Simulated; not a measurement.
# Rb2As2Na2, a composed functional: a self-consistent calculation at fixed positions

Program: an electronic-structure code (development build), plane waves with its own PAW datasets. The cell is a known structure type with other elements put in, at an estimated volume. It was generated, and needn't be a real material.

## Input

Lengths are in Å, energies in eV and positions fractional. Keys for the starting density, mixing and convergence are left out.

```yaml
crystal:
  lattice:
    - [2.143587, 3.7128, 0.0]
    - [-2.143587, 3.7128, 0.0]
    - [0.0, 0.0, 12.563612]
  atoms:
    - { symbol: Rb, position: [0.0, 0.0, 0.35787] }
    - { symbol: Rb, position: [0.0, 0.0, 0.85787] }
    - { symbol: As, position: [0.33333, 0.33334, 0.4737] }
    - { symbol: As, position: [0.66667, 0.66666, 0.9737] }
    - { symbol: Na, position: [0.66667, 0.66666, 0.6437] }
    - { symbol: Na, position: [0.33333, 0.33334, 0.1437] }
kpoints:
  mp_grid: { grid: [3, 3, 1], shift: [0, 0, 0] }
magnetization:
  spin_polarized: false
scf:
  occupations: { method: gaussian, width: 0.161 }
hamiltonian:
  pseudopotentials: { kind: paw }
  xc:
    exchange: pbe
    correlation: pbe
    exx: [{ coeff: 0.357, omega: 0.639 }, { coeff: 0.052 }]
basis:
  ecutwfc: 420
```

## Result

The hybrid ran on the mesh above. Its free energy and density were then corrected to a 5×5×2 mesh, by adding the change that a PBE run showed between the two meshes.

- Free energy: -19226.6576 eV per cell, -3204.4429 eV per atom (its zero depends on the PAW datasets)
- Valence electrons: 66
- k-points at the start of the run: 3
- Spin: not polarised

Electrons near each atom are the smooth valence density's integral over a sphere (radii in Å: Rb 1.40, As 1.40, Na 1.40). The spheres may overlap, only waves up to 11 Å⁻¹ are summed, and the values aren't ionic charges.

| Atom | Electrons |
|---|---|
| Rb 1 | 7.59 |
| Rb 2 | 7.59 |
| As 3 | 13.88 |
| As 4 | 13.88 |
| Na 5 | 8.18 |
| Na 6 | 8.18 |

Long-wave Fourier components of the smooth valence density, as its integral over the cell times exp(-iG·r), in electrons:

| h k l | d, Å | Re | Im |
|---|---|---|---|
| 0 0 2 | 6.282 | 19.3 | 7.21 |
| 0 1 0 | 3.713 | -8.16 | 0.00 |
| 1 0 0 | 3.713 | -8.16 | 0.00 |
| 1 1 0 | 3.713 | -8.16 | 0.00 |
| 0 1 1 | 3.561 | -12.8 | 11.5 |
| 0 1 -1 | 3.561 | 12.8 | 11.5 |
| 1 0 1 | 3.561 | -12.8 | 11.5 |
| 1 0 -1 | 3.561 | 12.8 | 11.5 |
| 1 1 1 | 3.561 | 12.8 | -11.5 |
| 1 1 -1 | 3.561 | -12.8 | -11.5 |
| 0 1 2 | 3.196 | -10.3 | 12.0 |
| 0 1 -2 | 3.196 | -10.3 | -12.0 |
| 1 0 2 | 3.196 | -10.3 | 12.0 |
| 1 0 -2 | 3.196 | -10.3 | -12.0 |

This state isn't known to be the ground state.
